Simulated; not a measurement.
# I2N2B2, revPBE: a self-consistent calculation at fixed positions

Program: an electronic-structure code (development build), plane waves with its own PAW datasets. The cell is a known structure type with other elements put in, then strained and with its atoms displaced. It was generated, and needn't be a real material.

## Input

Lengths are in Å, energies in eV and positions fractional. Keys for the starting density, mixing and convergence are left out.

```yaml
crystal:
  lattice:
    - [3.655362, -0.00036, -0.016963]
    - [-0.00036, 3.610125, 0.04709]
    - [-0.039138, 0.10865, 8.233763]
  atoms:
    - { symbol: I, position: [0.993373, 0.500884, 0.67297] }
    - { symbol: I, position: [0.508104, 0.99947, 0.329978] }
    - { symbol: "N", position: [0.988707, 0.991101, 0.999998] }
    - { symbol: "N", position: [0.491786, 0.508503, 0.00338] }
    - { symbol: B, position: [0.001502, 0.498958, 0.124089] }
    - { symbol: B, position: [0.496767, 0.010062, 0.879814] }
kpoints:
  mp_grid: { grid: [5, 5, 3], shift: [0.5, 0.0, 0.0] }
magnetization:
  spin_polarized: false
scf:
  occupations: { method: cold, width: 0.1008 }
  lower_state_search: "off"
hamiltonian:
  pseudopotentials: { kind: paw }
  xc: revpbe
basis:
  ecutwfc: 420
```

## Result

- Free energy: -16110.9299 eV per cell, -2685.1550 eV per atom (its zero depends on the PAW datasets)
- Energy extrapolated to zero smearing: -16110.9296 eV per cell
- Valence electrons: 50
- k-points at the start of the run: 38
- Spin: not polarised

Electrons near each atom are the smooth valence density's integral over a sphere (radii in Å: I 1.40, N 1.02, B 1.15). The spheres may overlap, only waves up to 11 Å⁻¹ are summed, and the values aren't ionic charges.

| Atom | Electrons |
|---|---|
| I 1 | 14.92 |
| I 2 | 14.92 |
| N 3 | 4.41 |
| N 4 | 4.41 |
| B 5 | 2.09 |
| B 6 | 2.09 |

Long-wave Fourier components of the smooth valence density, as its integral over the cell times exp(-iG·r), in electrons:

| h k l | d, Å | Re | Im |
|---|---|---|---|
| 0 0 1 | 8.231 | -1.60 | -0.01 |
| 0 0 2 | 4.116 | -5.69 | 0.08 |
| 1 0 0 | 3.655 | 0.00 | 1.10 |
| 0 1 0 | 3.609 | 0.00 | 0.39 |
| 1 0 -1 | 3.352 | 0.06 | -17.9 |
| 0 1 1 | 3.338 | -0.12 | -17.1 |
| 1 0 1 | 3.329 | 0.24 | 17.0 |
| 0 1 -1 | 3.274 | -0.19 | 17.4 |
| 0 1 2 | 2.750 | 0.41 | 17.8 |
| 1 0 -2 | 2.746 | -0.25 | 16.8 |
| 0 0 3 | 2.744 | 23.1 | -0.66 |
| 1 0 2 | 2.720 | -0.41 | -17.4 |
| 0 1 -2 | 2.679 | 0.25 | -16.8 |
| 1 -1 0 | 2.568 | -13.3 | 0.34 |

This state isn't known to be the ground state.
